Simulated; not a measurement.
# RhIr3Sb12, r2SCAN: a self-consistent calculation at fixed positions

Program: an electronic-structure code (development build), plane waves with its own PAW datasets. The cell is a crystal's, with a point defect. It was generated, and needn't be a real material.

## Input

Lengths are in Å, energies in eV and positions fractional. Keys for the starting density, mixing and convergence are left out.

```yaml
crystal:
  lattice:
    - [-4.542954, 4.465276, 4.561795]
    - [4.559643, -4.437913, 4.551122]
    - [4.53341, 4.428369, -4.534432]
  atoms:
    - { symbol: Rh, position: [0.510153, 0.502104, 0.482698] }
    - { symbol: Ir, position: [0.024372, 0.999093, 0.515215] }
    - { symbol: Ir, position: [0.481533, 0.974241, 0.983899] }
    - { symbol: Ir, position: [0.014392, 0.525372, 0.034289] }
    - { symbol: Sb, position: [0.498526, 0.14593, 0.355329] }
    - { symbol: Sb, position: [0.807236, 0.180225, 0.661254] }
    - { symbol: Sb, position: [0.500363, 0.841528, 0.630259] }
    - { symbol: Sb, position: [0.182113, 0.840636, 0.326615] }
    - { symbol: Sb, position: [0.343831, 0.492163, 0.175883] }
    - { symbol: Sb, position: [0.654107, 0.819793, 0.145826] }
    - { symbol: Sb, position: [0.670699, 0.518917, 0.8605] }
    - { symbol: Sb, position: [0.328532, 0.193619, 0.838118] }
    - { symbol: Sb, position: [0.106034, 0.300959, 0.455265] }
    - { symbol: Sb, position: [0.148062, 0.6658, 0.789391] }
    - { symbol: Sb, position: [0.854383, 0.681169, 0.489142] }
    - { symbol: Sb, position: [0.854225, 0.333215, 0.18805] }
kpoints:
  mp_grid: { grid: [3, 3, 3], shift: [0.5, 0.5, 0.5] }
magnetization:
  spin_polarized: false
scf:
  occupations: { method: fermi_dirac }
  lower_state_search: "off"
hamiltonian:
  pseudopotentials: { kind: paw }
  xc: r2scan
basis:
  ecutwfc: 500
```

## Result

- Free energy: -120250.2552 eV per cell, -7515.6409 eV per atom (its zero depends on the PAW datasets)
- Energy extrapolated to zero smearing: -120250.2468 eV per cell
- Valence electrons: 248
- k-points at the start of the run: 14
- Spin: not polarised

Electrons near each atom are the smooth valence density's integral over a sphere (radii in Å: Rh 1.40, Ir 1.40, Sb 1.40). The spheres may overlap, only waves up to 11 Å⁻¹ are summed, and the values aren't ionic charges.

| Atom | Electrons |
|---|---|
| Rh 1 | 16.76 |
| Ir 2 | 16.72 |
| Ir 3 | 16.40 |
| Ir 4 | 16.57 |
| Sb 5 | 13.35 |
| Sb 6 | 13.28 |
| Sb 7 | 13.28 |
| Sb 8 | 13.62 |
| Sb 9 | 13.49 |
| Sb 10 | 13.37 |
| Sb 11 | 13.28 |
| Sb 12 | 13.44 |
| Sb 13 | 13.39 |
| Sb 14 | 13.34 |
| Sb 15 | 13.48 |
| Sb 16 | 13.42 |

Long-wave Fourier components of the smooth valence density, as its integral over the cell times exp(-iG·r), in electrons:

| h k l | d, Å | Re | Im |
|---|---|---|---|
| 0 1 0 | 6.449 | -11.3 | 4.83 |
| 1 0 -1 | 6.425 | -13.0 | 1.74 |
| 1 0 0 | 6.384 | -9.64 | -2.18 |
| 1 -1 0 | 6.365 | -15.8 | -2.32 |
| 0 0 1 | 6.351 | -18.7 | -7.93 |
| 0 1 -1 | 6.346 | -16.3 | -2.97 |
| 1 1 -1 | 4.556 | -45.1 | 0.41 |
| 1 -1 -1 | 4.546 | -44.6 | 1.55 |
| 1 -1 1 | 4.447 | -33.0 | 1.16 |
| 1 1 0 | 3.714 | -12.3 | -8.69 |
| 2 0 -1 | 3.708 | -22.8 | 10.6 |
| 0 1 1 | 3.705 | -16.0 | 9.66 |
| 1 -2 0 | 3.703 | -19.9 | 1.95 |
| 0 2 -1 | 3.702 | -9.79 | 7.57 |

This state isn't known to be the ground state.
